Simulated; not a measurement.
# RbNbO3, a composed functional: a self-consistent calculation at fixed positions

Program: an electronic-structure code (development build), plane waves with its own PAW datasets. The cell is strained, with displaced atoms. It was generated, and needn't be a real material.

## Input

Lengths are in Å, energies in eV and positions fractional. Keys for the starting density, mixing and convergence are left out.

```yaml
crystal:
  lattice:
    - [-4.099003, 0.001665, 0.000152]
    - [0.001102, -2.98834, 3.010269]
    - [-0.001325, 2.98724, 3.009177]
  atoms:
    - { symbol: Rb, position: [0.999499, 0.041691, 0.036163] }
    - { symbol: Nb, position: [0.532637, 0.525045, 0.529958] }
    - { symbol: O, position: [0.013005, 0.558144, 0.589008] }
    - { symbol: O, position: [0.482778, 0.122094, 0.578481] }
    - { symbol: O, position: [0.493443, 0.514508, 0.056079] }
kpoints:
  mp_grid: { grid: [3, 3, 3], shift: [0, 0, 0] }
magnetization:
  spin_polarized: false
scf:
  occupations: { method: cold, width: 0.1361 }
hamiltonian:
  pseudopotentials: { kind: paw }
  xc:
    exchange: pbe
    correlation: pbe
    exx: { coeff: 0.206, omega: 0.162 }
basis:
  ecutwfc: 420
```

## Result

The hybrid ran on the mesh above. Its free energy and density were then corrected to a 5×4×4 mesh, by adding the change that a PBE run showed between the two meshes.

- Free energy: -9529.1801 eV per cell, -1905.8360 eV per atom (its zero depends on the PAW datasets)
- Valence electrons: 40
- k-points at the start of the run: 14
- Spin: not polarised

Electrons near each atom are the smooth valence density's integral over a sphere (radii in Å: Rb 1.40, Nb 1.40, O 0.95). The spheres may overlap, only waves up to 11 Å⁻¹ are summed, and the values aren't ionic charges.

| Atom | Electrons |
|---|---|
| Rb 1 | 7.53 |
| Nb 2 | 11.91 |
| O 3 | 5.72 |
| O 4 | 5.82 |
| O 5 | 5.69 |

Long-wave Fourier components of the smooth valence density, as the integral over the cell of the density times exp(-iG·r), in electrons:

| h k l | d, Å | Re | Im |
|---|---|---|---|
| 0 1 0 | 4.242 | -9.49 | -1.51 |
| 0 0 1 | 4.240 | -6.96 | 3.76 |
| 1 0 0 | 4.099 | -7.79 | 0.56 |
| 0 1 1 | 3.010 | 7.20 | -1.47 |
| 0 1 -1 | 2.988 | 6.40 | 1.03 |
| 1 -1 0 | 2.948 | 7.69 | -3.45 |
| 1 0 1 | 2.948 | 6.16 | -0.97 |
| 1 1 0 | 2.947 | 6.88 | 1.20 |
| 1 0 -1 | 2.946 | 5.96 | -0.49 |
| 1 1 1 | 2.426 | 5.34 | -6.99 |
| 1 -1 -1 | 2.426 | 4.18 | 9.16 |
| 1 -1 1 | 2.415 | 8.90 | 0.91 |
| 1 1 -1 | 2.413 | 9.09 | 1.68 |
| 0 2 0 | 2.121 | 11.5 | -8.47 |

This state isn't known to be the ground state.
